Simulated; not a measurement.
# S4RuMo2, r2SCAN: a self-consistent calculation at fixed positions

Program: an electronic-structure code (development build), plane waves with its own PAW datasets. The cell is a known structure type with other elements put in, at an estimated volume. It was generated, and needn't be a real material.

## Input

Lengths are in Å, energies in eV and positions fractional. Keys for the starting density, mixing and convergence are left out.

```yaml
crystal:
  lattice:
    - [0.0, 3.23412, 0.0]
    - [5.945543, 0.0, 0.0]
    - [-2.676714, 1.61706, -5.824094]
  atoms:
    - { symbol: S, position: [0.3675, 0.9726, 0.265] }
    - { symbol: S, position: [0.6325, 0.0274, 0.735] }
    - { symbol: Ru, position: [0.0, 0.0, 0.0] }
    - { symbol: S, position: [0.8938, 0.4493, 0.2124] }
    - { symbol: S, position: [0.1062, 0.5507, 0.7876] }
    - { symbol: Mo, position: [0.2561, 0.6904, 0.4878] }
    - { symbol: Mo, position: [0.7439, 0.3096, 0.5122] }
kpoints:
  mp_grid: { grid: [6, 4, 3], shift: [0.0, 0.5, 0.5] }
magnetization:
  spin_polarized: true
  magnetic_field: -51.11
scf:
  occupations: { method: fermi_dirac }
hamiltonian:
  pseudopotentials: { kind: paw }
  xc: r2scan
basis:
  ecutwfc: 500
```

## Result

- Free energy: -19454.1121 eV per cell, -2779.1589 eV per atom (its zero depends on the PAW datasets)
- Energy extrapolated to zero smearing: -19454.0635 eV per cell
- Valence electrons: 68
- k-points at the start of the run: 36
- Spin: collinear
- Total spin moment of the cell: about -0.2 μB

Electrons near each atom are the smooth valence density's integral over a sphere (radii in Å: S 1.32, Ru 1.40, Mo 1.40). The spheres may overlap, only waves up to 11 Å⁻¹ are summed, and the values aren't ionic charges. The spin moments are the program's own, from other spheres that don't overlap.

| Atom | Electrons | Spin moment, μB |
|---|---|---|
| S 1 | 5.59 | 0.00 |
| S 2 | 5.59 | 0.00 |
| Ru 3 | 15.37 | -0.21 |
| S 4 | 5.64 | 0.00 |
| S 5 | 5.64 | 0.00 |
| Mo 6 | 12.85 | 0.01 |
| Mo 7 | 12.85 | 0.01 |

Long-wave Fourier components of the smooth valence density, as its integral over the cell times exp(-iG·r), in electrons:

| h k l | d, Å | Re | Im |
|---|---|---|---|
| 0 0 1 | 5.824 | -8.16 | 0.00 |
| 0 1 0 | 5.402 | 5.40 | 0.00 |
| 0 1 -1 | 5.185 | 18.3 | 0.00 |
| 0 1 1 | 3.328 | 15.3 | 0.00 |
| 0 1 -2 | 3.177 | 6.77 | 0.00 |
| 1 0 0 | 3.116 | 9.95 | 0.00 |
| 1 0 1 | 3.116 | 9.95 | 0.00 |
| 0 2 -1 | 2.969 | 17.2 | 0.00 |
| 0 0 2 | 2.912 | 14.9 | 0.00 |
| 1 1 0 | 2.840 | 17.7 | 0.00 |
| 1 -1 1 | 2.840 | 17.7 | 0.00 |
| 0 2 0 | 2.701 | 6.26 | 0.00 |
| 0 2 -2 | 2.592 | -9.42 | 0.00 |
| 1 1 1 | 2.578 | -10.1 | 0.00 |

This state isn't known to be the ground state.
